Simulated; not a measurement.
# Fe2Se2, PBE: a self-consistent calculation at fixed positions

Program: an electronic-structure code (development build), plane waves with its own PAW datasets. The cell is a known structure type with other elements put in, then strained and with its atoms displaced. It was generated, and needn't be a real material.

## Input

Lengths are in Å, energies in eV and positions fractional. Keys for the starting density, mixing and convergence are left out.

```yaml
crystal:
  lattice:
    - [1.841127, 3.091373, 0.033362]
    - [-1.841122, 3.09137, 0.019467]
    - [0.020338, 0.044643, 5.287914]
  atoms:
    - { symbol: Fe, position: [0.997844, 0.018273, 0.997852] }
    - { symbol: Fe, position: [0.97026, 0.020652, 0.507236] }
    - { symbol: Se, position: [0.321307, 0.374288, 0.213995] }
    - { symbol: Se, position: [0.670654, 0.615603, 0.744391] }
kpoints:
  mp_grid: { grid: [6, 6, 4], shift: [0.5, 0.5, 0.5] }
magnetization:
  spin_polarized: false
scf:
  occupations: { method: gaussian, width: 0.0648 }
  lower_state_search: "off"
hamiltonian:
  pseudopotentials: { kind: paw }
  xc: pbe
basis:
  ecutwfc: 420
```

## Result

- Free energy: -19898.7512 eV per cell, -4974.6878 eV per atom (its zero depends on the PAW datasets)
- Energy extrapolated to zero smearing: -19898.7454 eV per cell
- Valence electrons: 64
- k-points at the start of the run: 72
- Spin: not polarised

Electrons near each atom are the smooth valence density's integral over a sphere (radii in Å: Fe 1.40, Se 1.40). The spheres may overlap, only waves up to 11 Å⁻¹ are summed, and the values aren't ionic charges.

| Atom | Electrons |
|---|---|
| Fe 1 | 16.10 |
| Fe 2 | 15.86 |
| Se 3 | 15.26 |
| Se 4 | 15.32 |

Long-wave Fourier components of the smooth valence density, as the integral over the cell of the density times exp(-iG·r), in electrons:

| h k l | d, Å | Re | Im |
|---|---|---|---|
| 0 0 1 | 5.287 | 2.64 | 1.19 |
| 0 1 0 | 3.164 | 7.18 | -3.44 |
| 1 0 0 | 3.163 | 13.2 | 2.11 |
| 1 1 0 | 3.091 | 17.0 | -0.88 |
| 1 0 1 | 2.733 | -18.5 | -4.18 |
| 0 1 1 | 2.717 | -14.9 | -1.67 |
| 0 1 -1 | 2.712 | 12.3 | -1.70 |
| 1 0 -1 | 2.697 | 17.2 | -4.30 |
| 1 1 1 | 2.688 | 18.3 | 2.42 |
| 1 1 -1 | 2.649 | -19.5 | -0.89 |
| 0 0 2 | 2.644 | 2.36 | -5.80 |
| 1 0 2 | 2.044 | 21.4 | 2.39 |
| 0 1 2 | 2.031 | 25.6 | -0.02 |
| 0 1 -2 | 2.026 | 29.9 | -4.56 |

This state isn't known to be the ground state. Spin polarisation was switched off, and a magnetic state may lie much lower.
